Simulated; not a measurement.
# O2Ru, a composed functional: a self-consistent calculation at fixed positions

Program: an electronic-structure code (development build), plane waves with its own PAW datasets. The cell is a known structure type with other elements put in, at an estimated volume. It was generated, and needn't be a real material.

## Input

Lengths are in Å, energies in eV and positions fractional. Keys for the starting density, mixing and convergence are left out.

```yaml
crystal:
  lattice:
    - [0.0, 2.30565994, 2.30565994]
    - [2.30565994, 0.0, 2.30565994]
    - [2.30565994, 2.30565994, 0.0]
  atoms:
    - { symbol: O, position: [0.25, 0.25, 0.25] }
    - { symbol: O, position: [0.75, 0.75, 0.75] }
    - { symbol: Ru, position: [0.0, 0.0, 0.0] }
kpoints:
  mp_grid: { grid: [7, 7, 7], shift: [0.0, 0.0, 0.0] }
magnetization:
  spin_polarized: false
scf:
  occupations: { method: fermi_dirac, width: 0.0121 }
  lower_state_search: "off"
hamiltonian:
  pseudopotentials: { kind: paw }
  xc: { exchange: pbe, correlation: pbe }
basis:
  ecutwfc: 420
```

## Result

- Free energy: -7010.5241 eV per cell, -2336.8414 eV per atom (its zero depends on the PAW datasets)
- Energy extrapolated to zero smearing: -7010.5241 eV per cell
- Valence electrons: 28
- k-points at the start of the run: 20
- Spin: not polarised

Electrons near each atom are the smooth valence density's integral over a sphere (radii in Å: O 0.95, Ru 1.40). The spheres may overlap, only waves up to 11 Å⁻¹ are summed, and the values aren't ionic charges.

| Atom | Electrons |
|---|---|
| O 1 | 5.87 |
| O 2 | 5.87 |
| Ru 3 | 16.25 |

Long-wave Fourier components of the smooth valence density, as the integral over the cell of the density times exp(-iG·r), in electrons:

| h k l | d, Å | Re | Im |
|---|---|---|---|
| 0 0 1 | 2.662 | 8.51 | 0.00 |
| 0 1 0 | 2.662 | 8.51 | 0.00 |
| 1 0 0 | 2.662 | 8.51 | 0.00 |
| 1 1 1 | 2.662 | 8.51 | 0.00 |
| 0 1 1 | 2.306 | 0.04 | 0.00 |
| 1 0 1 | 2.306 | 0.04 | 0.00 |
| 1 1 0 | 2.306 | 0.04 | 0.00 |
| 0 1 -1 | 1.630 | 8.17 | 0.00 |
| 1 0 -1 | 1.630 | 8.17 | 0.00 |
| 1 1 2 | 1.630 | 8.17 | 0.00 |
| 1 2 1 | 1.630 | 8.17 | 0.00 |
| 1 -1 0 | 1.630 | 8.17 | 0.00 |
| 2 1 1 | 1.630 | 8.17 | 0.00 |
| 0 1 2 | 1.390 | 2.48 | 0.00 |

This state isn't known to be the ground state.
